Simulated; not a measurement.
# Pr2Ti6, PBE: a self-consistent calculation at fixed positions

Program: an electronic-structure code (development build), plane waves with its own PAW datasets. The cell is a known structure type with other elements put in, at an estimated volume. It was generated, and needn't be a real material.

## Input

Lengths are in Å, energies in eV and positions fractional. Keys for the starting density, mixing and convergence are left out.

```yaml
crystal:
  lattice:
    - [0.0, 3.63916064, 3.63916064]
    - [3.63916064, 0.0, 3.63916064]
    - [7.27832128, 7.27832128, 0.0]
  atoms:
    - { symbol: Pr, position: [0.0, 0.0, 0.0] }
    - { symbol: Pr, position: [0.0, 0.0, 0.5] }
    - { symbol: Ti, position: [0.5, 0.5, 0.25] }
    - { symbol: Ti, position: [0.5, 0.5, 0.75] }
    - { symbol: Ti, position: [0.25, 0.25, 0.125] }
    - { symbol: Ti, position: [0.25, 0.25, 0.625] }
    - { symbol: Ti, position: [0.75, 0.75, 0.375] }
    - { symbol: Ti, position: [0.75, 0.75, 0.875] }
kpoints:
  mp_grid: { grid: [4, 4, 2], shift: [0.0, 0.0, 0.0] }
magnetization:
  spin_polarized: true
scf:
  occupations: { method: fermi_dirac }
hamiltonian:
  pseudopotentials: { kind: paw }
  xc: pbe
basis:
  ecutwfc: 420
```

## Result

- Free energy: -28864.3270 eV per cell, -3608.0409 eV per atom (its zero depends on the PAW datasets)
- Energy extrapolated to zero smearing: -28863.8987 eV per cell
- Valence electrons: 98
- k-points at the start of the run: 20 (the crystal's symmetry wasn't imposed)
- Spin: collinear
- Total spin moment of the cell: about 9.2 μB

Electrons near each atom are the smooth valence density's integral over a sphere (radii in Å: Pr 1.40, Ti 1.40). The spheres may overlap, only waves up to 11 Å⁻¹ are summed, and the values aren't ionic charges. The spin moments are the program's own, from other spheres that don't overlap.

| Atom | Electrons | Spin moment, μB |
|---|---|---|
| Pr 1 | 10.53 | 2.07 |
| Pr 2 | 10.53 | 2.07 |
| Ti 3 | 10.55 | 0.24 |
| Ti 4 | 10.55 | 0.24 |
| Ti 5 | 10.63 | 0.81 |
| Ti 6 | 10.63 | 0.81 |
| Ti 7 | 10.63 | 0.81 |
| Ti 8 | 10.63 | 0.81 |

Long-wave Fourier components of the smooth valence density, as its integral over the cell times exp(-iG·r), in electrons:

| h k l | d, Å | Re | Im |
|---|---|---|---|
| 0 0 2 | 4.202 | -1.73 | 0.00 |
| 0 1 0 | 4.202 | -1.74 | 0.00 |
| 1 0 0 | 4.202 | -1.74 | 0.00 |
| 1 1 2 | 4.202 | -1.74 | 0.00 |
| 0 1 2 | 3.639 | -2.45 | 0.00 |
| 1 0 2 | 3.639 | -2.45 | 0.00 |
| 1 1 0 | 3.639 | -2.45 | 0.00 |
| 1 0 -2 | 2.573 | 46.6 | 0.00 |
| 1 1 4 | 2.573 | 46.6 | 0.00 |
| 0 1 -2 | 2.573 | 46.6 | 0.00 |
| 1 2 2 | 2.573 | 46.6 | 0.00 |
| 1 -1 0 | 2.573 | 46.6 | 0.00 |
| 2 1 2 | 2.573 | 46.6 | 0.00 |
| 0 1 4 | 2.195 | -4.43 | 0.00 |

This state isn't known to be the ground state. An open f shell has many self-consistent states, and a run often ends in a higher one.
